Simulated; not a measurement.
# Ti2N2Br2, HSE06: a self-consistent calculation at fixed positions

Program: an electronic-structure code (development build), plane waves with its own PAW datasets. The cell matches entry 1537489 of the Crystallography Open Database, at 0.970 times its volume per atom.

## Input

Lengths are in Å, energies in eV and positions fractional. Keys for the starting density, mixing and convergence are left out.

```yaml
crystal:
  lattice:
    - [3.887889, 0.0, 0.0]
    - [0.0, 3.315645, 0.0]
    - [0.0, 0.0, 8.249017]
  atoms:
    - { symbol: Ti, position: [0.0, 0.5, 0.08], spin: 1.0 }
    - { symbol: Ti, position: [0.5, 0.0, 0.92], spin: 1.0 }
    - { symbol: "N", position: [0.0, 0.0, 0.95] }
    - { symbol: "N", position: [0.5, 0.5, 0.05] }
    - { symbol: Br, position: [0.0, 0.0, 0.33] }
    - { symbol: Br, position: [0.5, 0.5, 0.67] }
kpoints:
  mp_grid: { grid: [3, 3, 1], shift: [0, 0, 0] }
magnetization:
  spin_polarized: true
scf:
  occupations: { method: fermi_dirac }
hamiltonian:
  pseudopotentials: { kind: paw }
  xc: hse06
basis:
  ecutwfc: 420
```

## Result

The hybrid ran on the mesh above. Its free energy and density were then corrected to a 5×5×3 mesh, by adding the change that a PBE run showed between the two meshes.

- Free energy: -11344.6517 eV per cell, -1890.7753 eV per atom (its zero depends on the PAW datasets)
- Valence electrons: 48
- k-points at the start of the run: 4
- Spin: collinear, with every site's spin moment under 0.01 μB

Electrons near each atom are the smooth valence density's integral over a sphere (radii in Å: Ti 1.40, N 1.02, Br 1.40). The spheres may overlap, only waves up to 11 Å⁻¹ are summed, and the values aren't ionic charges.

| Atom | Electrons |
|---|---|
| Ti 1 | 11.71 |
| Ti 2 | 11.71 |
| N 3 | 5.12 |
| N 4 | 5.12 |
| Br 5 | 6.11 |
| Br 6 | 6.11 |

Long-wave Fourier components of the smooth valence density, as its integral over the cell times exp(-iG·r), in electrons:

| h k l | d, Å | Re | Im |
|---|---|---|---|
| 0 0 1 | 8.249 | 22.2 | 0.00 |
| 0 0 2 | 4.125 | 11.3 | 0.00 |
| 1 0 1 | 3.517 | 0.00 | -11.7 |
| 1 0 -1 | 3.517 | 0.00 | 11.7 |
| 0 1 1 | 3.076 | 0.00 | 3.87 |
| 0 1 -1 | 3.076 | 0.00 | -3.87 |
| 1 0 2 | 2.829 | 0.00 | -3.45 |
| 1 0 -2 | 2.829 | 0.00 | 3.45 |
| 0 0 3 | 2.750 | 9.61 | 0.00 |
| 0 1 2 | 2.584 | 0.00 | 17.6 |
| 0 1 -2 | 2.584 | 0.00 | -17.6 |
| 1 1 0 | 2.523 | -2.50 | 0.00 |
| 1 -1 0 | 2.523 | -2.50 | 0.00 |
| 1 1 1 | 2.413 | -6.52 | 0.00 |

This state isn't known to be the ground state. A hybrid can settle in a wrong state on a partly filled d or f shell, so these values are doubtful.
